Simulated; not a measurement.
# N4Ca2C2H4Hf2, r2SCAN: a self-consistent calculation at fixed positions

Program: an electronic-structure code (development build), plane waves with its own PAW datasets. The cell is a stack of two films. It was generated, and needn't be a real material.

## Input

Lengths are in Å, energies in eV and positions fractional. Keys for the starting density, mixing and convergence are left out.

```yaml
crystal:
  lattice:
    - [3.541482, -0.004283, 0.008104]
    - [-1.665864, -4.002471, -0.085905]
    - [0.029574, 0.260249, 13.244469]
  atoms:
    - { symbol: "N", position: [0.049121, 0.89932, 0.260471] }
    - { symbol: "N", position: [0.609179, 0.03081, 0.586309] }
    - { symbol: "N", position: [0.263647, 0.352963, 0.207463] }
    - { symbol: "N", position: [0.832422, 0.474725, 0.535846] }
    - { symbol: Ca, position: [0.875789, 0.554938, 0.068473] }
    - { symbol: Ca, position: [0.43311, 0.690398, 0.396812] }
    - { symbol: C, position: [0.158093, 0.121683, 0.234268] }
    - { symbol: C, position: [0.719323, 0.253291, 0.560831] }
    - { symbol: H, position: [0.62004, 0.543465, 0.714638] }
    - { symbol: H, position: [0.234598, 0.936267, 0.862556] }
    - { symbol: H, position: [0.928087, 0.239599, 0.788329] }
    - { symbol: H, position: [0.5383, 0.629269, 0.936356] }
    - { symbol: Hf, position: [0.966419, 0.200174, 0.677975] }
    - { symbol: Hf, position: [0.576794, 0.589565, 0.826254] }
kpoints:
  mp_grid: { grid: [6, 5, 2], shift: [0.5, 0.0, 0.5] }
magnetization:
  spin_polarized: false
scf:
  occupations: { method: fermi_dirac }
  lower_state_search: "off"
hamiltonian:
  pseudopotentials: { kind: paw }
  xc: r2scan
basis:
  ecutwfc: 500
```

## Result

- Free energy: -37189.0471 eV per cell, -2656.3605 eV per atom (its zero depends on the PAW datasets)
- Energy extrapolated to zero smearing: -37188.9829 eV per cell
- Valence electrons: 104
- k-points at the start of the run: 30
- Spin: not polarised

Electrons near each atom are the smooth valence density's integral over a sphere (radii in Å: N 1.02, Ca 1.40, C 1.06, H 0.66, Hf 1.40). The spheres may overlap, only waves up to 11 Å⁻¹ are summed, and the values aren't ionic charges.

| Atom | Electrons |
|---|---|
| N 1 | 6.01 |
| N 2 | 6.61 |
| N 3 | 5.91 |
| N 4 | 6.06 |
| Ca 5 | 8.31 |
| Ca 6 | 8.31 |
| C 7 | 7.34 |
| C 8 | 7.96 |
| H 9 | 0.86 |
| H 10 | 0.59 |
| H 11 | 0.90 |
| H 12 | 0.90 |
| Hf 13 | 25.44 |
| Hf 14 | 24.50 |

Long-wave Fourier components of the smooth valence density, as its integral over the cell times exp(-iG·r), in electrons:

| h k l | d, Å | Re | Im |
|---|---|---|---|
| 0 0 1 | 13.236 | -7.95 | 30.1 |
| 0 0 2 | 6.618 | -25.0 | -6.91 |
| 0 0 3 | 4.412 | -3.60 | -0.79 |
| 0 1 0 | 4.002 | -18.0 | -6.21 |
| 0 1 -1 | 3.874 | -25.7 | 20.8 |
| 0 1 1 | 3.789 | -2.91 | 5.88 |
| 0 1 -2 | 3.487 | 28.6 | 23.6 |
| 0 1 2 | 3.365 | -34.4 | -6.40 |
| 0 0 4 | 3.309 | -7.79 | -6.60 |
| 1 0 0 | 3.271 | 3.01 | 15.6 |
| 1 -1 0 | 3.205 | 17.7 | 17.0 |
| 1 0 -1 | 3.184 | 13.9 | 1.72 |
| 1 0 1 | 3.167 | -27.0 | -3.75 |
| 1 -1 1 | 3.130 | -3.89 | -5.33 |

This state isn't known to be the ground state.
